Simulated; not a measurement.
# HoS2Rb, r2SCAN: a self-consistent calculation at fixed positions

Program: an electronic-structure code (development build), plane waves with its own PAW datasets. The cell is a known structure type with other elements put in, then strained and with its atoms displaced. It was generated, and needn't be a real material.

## Input

Lengths are in Å, energies in eV and positions fractional. Keys for the starting density, mixing and convergence are left out.

```yaml
crystal:
  lattice:
    - [2.049546, 3.504104, 0.040465]
    - [-1.938653, 3.44008, 0.046519]
    - [-0.048512, -2.218935, 7.437594]
  atoms:
    - { symbol: Ho, position: [0.446233, 0.549805, 0.514761] }
    - { symbol: S, position: [0.245212, 0.240429, 0.697775] }
    - { symbol: S, position: [0.708757, 0.784218, 0.306158] }
    - { symbol: Rb, position: [0.028992, 0.960359, 0.979956] }
kpoints:
  mp_grid: { grid: [5, 5, 3], shift: [0.5, 0.0, 0.5] }
magnetization:
  spin_polarized: false
scf:
  occupations: { method: fermi_dirac }
  lower_state_search: standard
hamiltonian:
  pseudopotentials: { kind: paw }
  xc: r2scan
basis:
  ecutwfc: 500
```

## Result

- Free energy: -16425.1176 eV per cell, -4106.2794 eV per atom (its zero depends on the PAW datasets)
- Energy extrapolated to zero smearing: -16424.9471 eV per cell
- Valence electrons: 42
- k-points at the start of the run: 38
- Spin: not polarised

Electrons near each atom are the smooth valence density's integral over a sphere (radii in Å: Ho 1.40, S 1.32, Rb 1.40). The spheres may overlap, only waves up to 11 Å⁻¹ are summed, and the values aren't ionic charges.

| Atom | Electrons |
|---|---|
| Ho 1 | 18.89 |
| S 2 | 5.51 |
| S 3 | 5.36 |
| Rb 4 | 7.51 |

Long-wave Fourier components of the smooth valence density, as the integral over the cell of the density times exp(-iG·r), in electrons:

| h k l | d, Å | Re | Im |
|---|---|---|---|
| 0 0 1 | 7.465 | -15.0 | 2.74 |
| 0 0 2 | 3.732 | 14.4 | -1.38 |
| 1 0 0 | 3.469 | -9.82 | -5.93 |
| 1 1 -1 | 3.416 | -7.53 | -1.80 |
| 0 1 0 | 3.379 | -8.22 | 5.56 |
| 1 1 0 | 3.338 | 12.8 | 0.25 |
| 1 0 -1 | 3.337 | 11.9 | 3.71 |
| 0 1 -1 | 3.248 | 12.4 | -2.16 |
| 1 0 1 | 2.984 | 22.4 | 3.71 |
| 0 1 1 | 2.933 | 20.6 | -4.17 |
| 1 1 -2 | 2.916 | 20.9 | 2.39 |
| 1 1 1 | 2.777 | -7.41 | 1.65 |
| 1 0 -2 | 2.748 | -4.42 | -7.35 |
| 0 1 -2 | 2.693 | -6.56 | 1.50 |

This state isn't known to be the ground state. Spin polarisation was switched off, and a magnetic state may lie much lower.
